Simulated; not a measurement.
# Sr2F8Cu2, PBE: a self-consistent calculation at fixed positions

Program: an electronic-structure code (development build), plane waves with its own PAW datasets. The cell is strained, with displaced atoms. It was generated, and needn't be a real material.

## Input

Lengths are in Å, energies in eV and positions fractional. Keys for the starting density, mixing and convergence are left out.

```yaml
crystal:
  lattice:
    - [-0.024217, 5.557734, 0.00409]
    - [5.571257, -0.024217, -0.023084]
    - [2.795347, 2.762891, -5.264682]
  atoms:
    - { symbol: Sr, position: [0.230913, 0.237186, 0.510943] }
    - { symbol: Sr, position: [0.748072, 0.726604, 0.496264] }
    - { symbol: F, position: [0.79005, 0.290038, 0.773723] }
    - { symbol: F, position: [0.291479, 0.456637, 0.746606] }
    - { symbol: F, position: [0.435146, 0.928745, 0.782021] }
    - { symbol: F, position: [0.978461, 0.788574, 0.765454] }
    - { symbol: F, position: [0.662233, 0.512243, 0.300812] }
    - { symbol: F, position: [0.235426, 0.716095, 0.282999] }
    - { symbol: F, position: [0.048109, 0.249585, 0.245576] }
    - { symbol: F, position: [0.53305, 0.089716, 0.235287] }
    - { symbol: Cu, position: [0.489552, 0.015188, 0.980103] }
    - { symbol: Cu, position: [0.991578, 0.526301, 0.009085] }
kpoints:
  mp_grid: { grid: [4, 4, 4], shift: [0.5, 0.0, 0.0] }
magnetization:
  spin_polarized: false
scf:
  occupations: { method: fermi_dirac, width: 0.1178 }
  lower_state_search: "off"
hamiltonian:
  pseudopotentials: { kind: paw }
  xc: pbe
basis:
  ecutwfc: 420
```

## Result

- Free energy: -26814.0333 eV per cell, -2234.5028 eV per atom (its zero depends on the PAW datasets)
- Energy extrapolated to zero smearing: -26813.8806 eV per cell
- Valence electrons: 114
- k-points at the start of the run: 32
- Spin: not polarised

Electrons near each atom are the smooth valence density's integral over a sphere (radii in Å: Sr 1.40, F 0.96, Cu 1.40). The spheres may overlap, only waves up to 11 Å⁻¹ are summed, and the values aren't ionic charges.

| Atom | Electrons |
|---|---|
| Sr 1 | 8.20 |
| Sr 2 | 8.09 |
| F 3 | 6.75 |
| F 4 | 6.71 |
| F 5 | 6.80 |
| F 6 | 6.83 |
| F 7 | 6.75 |
| F 8 | 6.73 |
| F 9 | 6.75 |
| F 10 | 6.71 |
| Cu 11 | 19.72 |
| Cu 12 | 19.62 |

Long-wave Fourier components of the smooth valence density, as the integral over the cell of the density times exp(-iG·r), in electrons:

| h k l | d, Å | Re | Im |
|---|---|---|---|
| 0 0 1 | 5.255 | 19.3 | 1.69 |
| 0 1 1 | 4.939 | 1.23 | 4.05 |
| 1 0 0 | 4.916 | -1.82 | -3.46 |
| 1 0 1 | 4.910 | 0.49 | 0.41 |
| 0 1 0 | 4.905 | -3.18 | -1.02 |
| 1 -1 0 | 3.952 | -32.4 | -7.22 |
| 1 1 1 | 3.917 | -31.7 | 3.50 |
| 1 -1 -1 | 3.169 | -40.8 | -3.38 |
| 1 1 2 | 3.148 | -37.3 | 2.78 |
| 1 -1 1 | 3.148 | -40.8 | -5.32 |
| 1 1 0 | 3.134 | -34.9 | -0.18 |
| 0 1 2 | 2.977 | -2.90 | 5.82 |
| 1 0 -1 | 2.966 | -0.82 | -0.15 |
| 1 0 2 | 2.962 | 0.09 | -3.38 |

This state isn't known to be the ground state.
